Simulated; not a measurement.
# Ba4Zn2N4, a composed functional: a self-consistent calculation at fixed positions

Program: an electronic-structure code (development build), plane waves with its own PAW datasets. The cell is disordered. It was generated, and needn't be a real material.

## Input

Lengths are in Å, energies in eV and positions fractional. Keys for the starting density, mixing and convergence are left out.

```yaml
crystal:
  lattice:
    - [6.059253, 0.34831, -2.387011]
    - [-0.163364, 6.291107, 0.29787]
    - [0.767738, -0.69486, 5.721571]
  atoms:
    - { symbol: Ba, position: [0.581191, 0.146351, 0.690115] }
    - { symbol: Ba, position: [0.159567, 0.18913, 0.986923] }
    - { symbol: Ba, position: [0.394263, 0.656802, 0.835836] }
    - { symbol: Ba, position: [0.090948, 0.706414, 0.252443] }
    - { symbol: Zn, position: [0.92126, 0.829583, 0.669091] }
    - { symbol: Zn, position: [0.847722, 0.221822, 0.345557] }
    - { symbol: "N", position: [0.940482, 0.455413, 0.645942] }
    - { symbol: "N", position: [0.801459, 0.597321, 0.850451] }
    - { symbol: "N", position: [0.678691, 0.754389, 0.257058] }
    - { symbol: "N", position: [0.170297, 0.11218, 0.444396] }
kpoints:
  mp_grid: { grid: [3, 3, 3], shift: [0.0, 0.5, 0.5] }
magnetization:
  spin_polarized: false
scf:
  occupations: { method: fermi_dirac, width: 0.0879 }
  lower_state_search: "off"
hamiltonian:
  pseudopotentials: { kind: paw }
  xc:
    exchange: { pbe: { weight: 1.0, kappa: 0.607, mu: 0.1275 } }
    correlation: pbesol
basis:
  ecutwfc: 420
```

## Result

- Free energy: -31530.5195 eV per cell, -3153.0520 eV per atom (its zero depends on the PAW datasets)
- Energy extrapolated to zero smearing: -31530.4569 eV per cell
- Valence electrons: 84
- k-points at the start of the run: 14
- Spin: not polarised

Electrons near each atom are the smooth valence density's integral over a sphere (radii in Å: Ba 1.40, Zn 1.40, N 1.02). The spheres may overlap, only waves up to 11 Å⁻¹ are summed, and the values aren't ionic charges.

| Atom | Electrons |
|---|---|
| Ba 1 | 7.43 |
| Ba 2 | 7.47 |
| Ba 3 | 7.45 |
| Ba 4 | 7.46 |
| Zn 5 | 11.32 |
| Zn 6 | 11.16 |
| N 7 | 4.50 |
| N 8 | 4.52 |
| N 9 | 4.34 |
| N 10 | 4.53 |

Long-wave Fourier components of the smooth valence density, as its integral over the cell times exp(-iG·r), in electrons:

| h k l | d, Å | Re | Im |
|---|---|---|---|
| 1 0 0 | 6.325 | 19.9 | 9.04 |
| 0 1 0 | 6.282 | 3.83 | 2.50 |
| 0 0 1 | 5.623 | -7.97 | 7.57 |
| 1 0 -1 | 4.827 | -6.83 | -4.72 |
| 1 -1 0 | 4.472 | 1.96 | -1.79 |
| 1 1 0 | 4.442 | 0.47 | -0.74 |
| 0 1 -1 | 4.356 | 0.42 | 6.99 |
| 0 1 1 | 4.040 | -13.9 | 2.27 |
| 1 1 -1 | 3.943 | 4.87 | 1.12 |
| 1 0 1 | 3.771 | -9.29 | -11.3 |
| 1 -1 -1 | 3.722 | -3.57 | -2.91 |
| 1 -1 1 | 3.314 | 13.5 | 6.51 |
| 2 0 0 | 3.162 | 0.18 | 7.30 |
| 1 1 1 | 3.158 | -12.2 | -9.70 |

This state isn't known to be the ground state.
